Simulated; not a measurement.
# SmO, PBE +U: a self-consistent calculation at fixed positions

Program: an electronic-structure code (development build), plane waves with its own PAW datasets. The cell is a known structure type with other elements put in, at an estimated volume. It was generated, and needn't be a real material.

## Input

Lengths are in Å, energies in eV and positions fractional. Keys for the starting density, mixing and convergence are left out.

```yaml
crystal:
  lattice:
    - [0.0, 2.57621426, 2.57621426]
    - [2.57621426, 0.0, 2.57621426]
    - [2.57621426, 2.57621426, 0.0]
  atoms:
    - { symbol: Sm, position: [0.0, 0.0, 0.0], spin: 6.0 }
    - { symbol: O, position: [0.5, 0.5, 0.5] }
kpoints:
  mp_grid: { grid: [6, 6, 6], shift: [0.0, 0.0, 0.0] }
magnetization:
  spin_polarized: true
scf:
  occupations: { method: fermi_dirac }
hamiltonian:
  pseudopotentials: { kind: paw }
  xc: pbe
  hubbard:
    projectors: all-electron-ortho-atomic
    sites: [{ species: Sm, l: f, u_eff: 6.61 }]
basis:
  ecutwfc: 420
```

## Result

- Free energy: -8814.2671 eV per cell, -4407.1336 eV per atom (its zero depends on the PAW datasets)
- Energy extrapolated to zero smearing: -8814.2638 eV per cell
- Valence electrons: 22
- k-points at the start of the run: 112 (the crystal's symmetry wasn't imposed)
- Spin: collinear
- Total spin moment of the cell: about 6.0 μB

Electrons near each atom are the smooth valence density's integral over a sphere (radii in Å: Sm 1.40, O 0.95). The spheres may overlap, only waves up to 11 Å⁻¹ are summed, and the values aren't ionic charges. The spin moments are the program's own, from other spheres that don't overlap.

| Atom | Electrons | Spin moment, μB |
|---|---|---|
| Sm 1 | 13.90 | 5.75 |
| O 2 | 5.62 | -0.08 |

Eigenvalues of the Hubbard occupation matrices (spin up; spin down):

- Sm 1 4f: 0.01 0.97 0.98 0.98 0.99 0.99 0.99; 0.00 0.00 0.00 0.00 0.00 0.00 0.00

Long-wave Fourier components of the smooth valence density, as its integral over the cell times exp(-iG·r), in electrons:

| h k l | d, Å | Re | Im |
|---|---|---|---|
| 0 1 0 | 2.975 | 4.29 | 0.00 |
| 1 0 0 | 2.975 | 4.30 | 0.00 |
| 1 1 1 | 2.975 | 4.30 | 0.00 |
| 0 0 1 | 2.975 | 4.30 | 0.00 |
| 0 1 1 | 2.576 | 11.7 | 0.00 |
| 1 0 1 | 2.576 | 11.7 | 0.00 |
| 1 1 0 | 2.576 | 11.7 | 0.00 |
| 1 2 1 | 1.822 | 6.98 | 0.00 |
| 2 1 1 | 1.822 | 6.95 | 0.00 |
| 0 1 -1 | 1.822 | 6.98 | 0.00 |
| 1 0 -1 | 1.822 | 6.95 | 0.00 |
| 1 1 2 | 1.822 | 6.95 | 0.00 |
| 1 -1 0 | 1.822 | 6.98 | 0.00 |
| 0 1 2 | 1.554 | 1.13 | 0.00 |

This state isn't known to be the ground state. An open f shell has many self-consistent states, and a run often ends in a higher one.
